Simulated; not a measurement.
# V2O2Cl2, a composed functional: a self-consistent calculation at fixed positions

Program: an electronic-structure code (development build), plane waves with its own PAW datasets. The cell is a known structure type with other elements put in, then strained and with its atoms displaced. It was generated, and needn't be a real material.

## Input

Lengths are in Å, energies in eV and positions fractional. Keys for the starting density, mixing and convergence are left out.

```yaml
crystal:
  lattice:
    - [3.711855, -0.014787, -0.012926]
    - [-0.01324, 3.307484, -0.028292]
    - [-0.028849, -0.070521, 8.431677]
  atoms:
    - { symbol: V, position: [0.26912, 0.256729, 0.132386], spin: 2.0 }
    - { symbol: V, position: [0.70403, 0.740282, 0.886465], spin: 2.0 }
    - { symbol: O, position: [0.29384, 0.691031, 0.956038] }
    - { symbol: O, position: [0.74454, 0.311769, 0.065931] }
    - { symbol: Cl, position: [0.27516, 0.804965, 0.356291] }
    - { symbol: Cl, position: [0.764214, 0.266291, 0.685566] }
kpoints:
  mp_grid: { grid: [3, 3, 1], shift: [0, 0, 0] }
magnetization:
  spin_polarized: true
scf:
  occupations: { method: fermi_dirac }
hamiltonian:
  pseudopotentials: { kind: paw }
  xc: { preset: r2scan0, exx: 0.079 }
basis:
  ecutwfc: 500
```

## Result

The hybrid ran on the mesh above. Its free energy and density were then corrected to a 5×5×2 mesh, by adding the change that an r2SCAN run showed between the two meshes.

- Free energy: -9143.6366 eV per cell, -1523.9394 eV per atom (its zero depends on the PAW datasets)
- Valence electrons: 52
- k-points at the start of the run: 5
- Spin: collinear
- Total spin moment of the cell: about 4.0 μB

Electrons near each atom are the smooth valence density's integral over a sphere (radii in Å: V 1.40, O 0.95, Cl 1.28). The spheres may overlap, only waves up to 11 Å⁻¹ are summed, and the values aren't ionic charges. The spin moments are the program's own, from other spheres that don't overlap.

| Atom | Electrons | Spin moment, μB |
|---|---|---|
| V 1 | 12.33 | 1.52 |
| V 2 | 13.03 | 1.26 |
| O 3 | 5.89 | -0.03 |
| O 4 | 5.79 | -0.01 |
| Cl 5 | 6.22 | 0.00 |
| Cl 6 | 6.29 | 0.00 |

Long-wave Fourier components of the smooth valence density, as its integral over the cell times exp(-iG·r), in electrons:

| h k l | d, Å | Re | Im |
|---|---|---|---|
| 0 0 1 | 8.431 | 21.5 | -0.92 |
| 0 0 2 | 4.215 | 3.92 | 0.12 |
| 1 0 0 | 3.712 | -5.67 | -0.01 |
| 1 0 -1 | 3.406 | 12.0 | 1.74 |
| 1 0 1 | 3.388 | -19.6 | 1.06 |
| 0 1 0 | 3.307 | -3.53 | -0.19 |
| 0 1 -1 | 3.097 | 3.92 | 1.40 |
| 0 1 1 | 3.061 | -12.8 | -0.95 |
| 0 0 3 | 2.810 | -0.35 | -1.48 |
| 1 0 -2 | 2.795 | 3.26 | 2.23 |
| 1 0 2 | 2.776 | -6.09 | -2.67 |
| 0 1 -2 | 2.624 | 21.7 | 2.38 |
| 0 1 2 | 2.581 | -26.1 | 4.98 |
| 1 -1 0 | 2.479 | 2.40 | 1.29 |

This state isn't known to be the ground state. A hybrid can settle in a wrong state on a partly filled d or f shell, so these values are doubtful.
